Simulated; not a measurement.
# Sn2Sr2, PBE: a self-consistent calculation at fixed positions

Program: an electronic-structure code (development build), plane waves with its own PAW datasets. The cell is strained, with displaced atoms. It was generated, and needn't be a real material.

## Input

Lengths are in Å, energies in eV and positions fractional. Keys for the starting density, mixing and convergence are left out.

```yaml
crystal:
  lattice:
    - [5.017938, 0.012687, 0.015785]
    - [2.493887, -5.976393, 0.017753]
    - [-0.014008, 0.007361, -4.49252]
  atoms:
    - { symbol: Sn, position: [0.402786, 0.19792, 0.749926] }
    - { symbol: Sn, position: [0.568227, 0.822498, 0.258582] }
    - { symbol: Sr, position: [0.141165, 0.737054, 0.793095] }
    - { symbol: Sr, position: [0.904045, 0.270576, 0.24299] }
kpoints:
  mp_grid: { grid: [4, 3, 4], shift: [0.5, 0.5, 0.0] }
magnetization:
  spin_polarized: false
scf:
  occupations: { method: fermi_dirac }
  lower_state_search: "off"
hamiltonian:
  pseudopotentials: { kind: paw }
  xc: pbe
basis:
  ecutwfc: 420
```

## Result

- Free energy: -19139.1523 eV per cell, -4784.7881 eV per atom (its zero depends on the PAW datasets)
- Energy extrapolated to zero smearing: -19139.1150 eV per cell
- Valence electrons: 48
- k-points at the start of the run: 24
- Spin: not polarised

Electrons near each atom are the smooth valence density's integral over a sphere (radii in Å: Sn 1.40, Sr 1.40). The spheres may overlap, only waves up to 11 Å⁻¹ are summed, and the values aren't ionic charges.

| Atom | Electrons |
|---|---|
| Sn 1 | 12.28 |
| Sn 2 | 12.28 |
| Sr 3 | 8.05 |
| Sr 4 | 8.05 |

Long-wave Fourier components of the smooth valence density, as the integral over the cell of the density times exp(-iG·r), in electrons:

| h k l | d, Å | Re | Im |
|---|---|---|---|
| 0 1 0 | 5.983 | 7.52 | -0.56 |
| 1 0 0 | 4.636 | -8.89 | -3.15 |
| 1 1 0 | 4.619 | -9.16 | -1.82 |
| 0 0 1 | 4.492 | 1.48 | -0.22 |
| 0 1 -1 | 3.598 | -7.01 | 1.63 |
| 0 1 1 | 3.587 | 6.27 | -0.06 |
| 1 0 -1 | 3.233 | -13.7 | -0.81 |
| 1 1 -1 | 3.232 | 19.9 | 0.12 |
| 1 0 1 | 3.219 | 16.5 | -1.38 |
| 1 1 1 | 3.209 | -16.9 | 1.89 |
| 1 -1 0 | 3.130 | -5.10 | 1.15 |
| 1 2 0 | 3.115 | -3.70 | 1.38 |
| 0 2 0 | 2.991 | -20.6 | 1.93 |
| 1 -1 -1 | 2.570 | -19.4 | -2.50 |

This state isn't known to be the ground state.
